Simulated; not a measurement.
# OOs3La, a composed functional: a self-consistent calculation at fixed positions

Program: an electronic-structure code (development build), plane waves with its own PAW datasets. The cell is a known structure type with other elements put in, then strained and with its atoms displaced. It was generated, and needn't be a real material.

## Input

Lengths are in Å, energies in eV and positions fractional. Keys for the starting density, mixing and convergence are left out.

```yaml
crystal:
  lattice:
    - [4.309397, -0.09072, -0.171184]
    - [-0.09072, 4.258096, 0.121263]
    - [-0.171184, 0.121263, 4.085005]
  atoms:
    - { symbol: O, position: [0.48004, 0.526173, 0.507286] }
    - { symbol: Os, position: [0.989983, 0.470783, 0.452891] }
    - { symbol: Os, position: [0.455979, 0.976922, 0.495873] }
    - { symbol: Os, position: [0.559214, 0.49664, 0.058521] }
    - { symbol: La, position: [0.011876, 0.972233, 0.978338] }
kpoints:
  mp_grid: { grid: [4, 4, 5], shift: [0.5, 0.5, 0.0] }
magnetization:
  spin_polarized: false
scf:
  occupations: { method: fermi_dirac }
  lower_state_search: "off"
hamiltonian:
  pseudopotentials: { kind: paw }
  xc: { exchange: r2scan, correlation: pbe }
basis:
  ecutwfc: 500
```

## Result

- Free energy: -41012.3096 eV per cell, -8202.4619 eV per atom (its zero depends on the PAW datasets)
- Energy extrapolated to zero smearing: -41012.2396 eV per cell
- Valence electrons: 65
- k-points at the start of the run: 40
- Spin: not polarised

Electrons near each atom are the smooth valence density's integral over a sphere (radii in Å: O 0.95, Os 1.40, La 1.40). The spheres may overlap, only waves up to 11 Å⁻¹ are summed, and the values aren't ionic charges.

| Atom | Electrons |
|---|---|
| O 1 | 5.94 |
| Os 2 | 15.17 |
| Os 3 | 15.16 |
| Os 4 | 15.32 |
| La 5 | 8.69 |

Long-wave Fourier components of the smooth valence density, as its integral over the cell times exp(-iG·r), in electrons:

| h k l | d, Å | Re | Im |
|---|---|---|---|
| 1 0 0 | 4.296 | -9.02 | 0.74 |
| 0 1 0 | 4.250 | -10.2 | 1.25 |
| 0 0 1 | 4.070 | -10.5 | -6.87 |
| 1 -1 0 | 3.082 | -1.85 | -3.53 |
| 1 0 -1 | 3.080 | -1.06 | 4.40 |
| 0 1 1 | 3.025 | -1.55 | 6.24 |
| 1 1 0 | 2.965 | -0.48 | -8.83 |
| 0 1 -1 | 2.861 | -0.31 | -5.76 |
| 1 0 1 | 2.844 | 1.42 | 5.94 |
| 1 -1 -1 | 2.581 | 21.4 | -4.89 |
| 1 1 -1 | 2.415 | 19.2 | 2.41 |
| 1 1 1 | 2.378 | 15.8 | 2.88 |
| 1 -1 1 | 2.349 | 16.9 | -3.61 |
| 2 0 0 | 2.148 | 19.9 | 0.42 |

This state isn't known to be the ground state.
